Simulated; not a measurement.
# Os2O4, r2SCAN +U with spin-orbit coupling: a self-consistent calculation at fixed positions

Program: an electronic-structure code (development build), plane waves with its own PAW datasets. The cell is a known structure type with other elements put in, at an estimated volume. It was generated, and needn't be a real material.

## Input

Lengths are in Å, energies in eV and positions fractional. Keys for the starting density, mixing and convergence are left out.

```yaml
crystal:
  lattice:
    - [4.70324678, 0.0, 0.0]
    - [0.0, 4.70324678, 0.0]
    - [0.0, 0.0, 3.09168716]
  atoms:
    - { symbol: Os, position: [0.0, 0.0, 0.0] }
    - { symbol: Os, position: [0.5, 0.5, 0.5] }
    - { symbol: O, position: [0.304, 0.304, 0.0] }
    - { symbol: O, position: [0.696, 0.696, 0.0] }
    - { symbol: O, position: [0.804, 0.196, 0.5] }
    - { symbol: O, position: [0.196, 0.804, 0.5] }
kpoints:
  mp_grid: { grid: [4, 4, 6], shift: [0.0, 0.0, 0.0] }
magnetization:
  noncollinear: true
  spin_orbit: true
scf:
  occupations: { method: fermi_dirac, width: 0.0384 }
hamiltonian:
  pseudopotentials: { kind: paw_fr }
  xc: r2scan
  hubbard:
    projectors: all-electron-ortho-atomic
    sites: [{ species: Os, l: d, u: 2.8, j: 0.46 }]
basis:
  ecutwfc: 500
```

## Result

- Free energy: -25011.7354 eV per cell, -4168.6226 eV per atom (its zero depends on the PAW datasets)
- Energy extrapolated to zero smearing: -25011.7319 eV per cell
- Valence electrons: 56
- k-points at the start of the run: 24
- Spin: spinor wavefunctions, with every site's spin moment under 0.01 μB

Electrons near each atom are the smooth valence density's integral over a sphere (radii in Å: Os 1.40, O 0.95). The spheres may overlap, only waves up to 11 Å⁻¹ are summed, and the values aren't ionic charges.

| Atom | Electrons |
|---|---|
| Os 1 | 15.13 |
| Os 2 | 15.13 |
| O 3 | 5.77 |
| O 4 | 5.77 |
| O 5 | 5.77 |
| O 6 | 5.77 |

Eigenvalues of the Hubbard occupation matrices (spin and orbital together):

- Os 1 5d: 0.35 0.35 0.37 0.37 0.41 0.41 0.90 0.90 0.98 0.98
- Os 2 5d: 0.35 0.35 0.37 0.37 0.41 0.41 0.90 0.90 0.98 0.98

Long-wave Fourier components of the smooth valence density, as its integral over the cell times exp(-iG·r), in electrons:

| h k l | d, Å | Re | Im |
|---|---|---|---|
| 1 1 0 | 3.326 | 21.6 | 0.00 |
| 1 -1 0 | 3.326 | 21.6 | 0.00 |
| 0 1 1 | 2.583 | 9.86 | 0.00 |
| 0 1 -1 | 2.583 | 9.86 | 0.00 |
| 1 0 1 | 2.583 | 9.86 | 0.00 |
| 1 0 -1 | 2.583 | 9.86 | 0.00 |
| 0 2 0 | 2.352 | 2.17 | 0.00 |
| 2 0 0 | 2.352 | 2.17 | 0.00 |
| 1 1 1 | 2.264 | -12.4 | 0.00 |
| 1 1 -1 | 2.264 | -12.4 | 0.00 |
| 1 -1 1 | 2.264 | 12.4 | 0.00 |
| 1 -1 -1 | 2.264 | 12.4 | 0.00 |
| 1 2 0 | 2.103 | 7.69 | 0.00 |
| 1 -2 0 | 2.103 | -7.69 | 0.00 |

A later search on this cell and these settings reached a state 106 meV per atom lower, so the state above isn't the ground state.
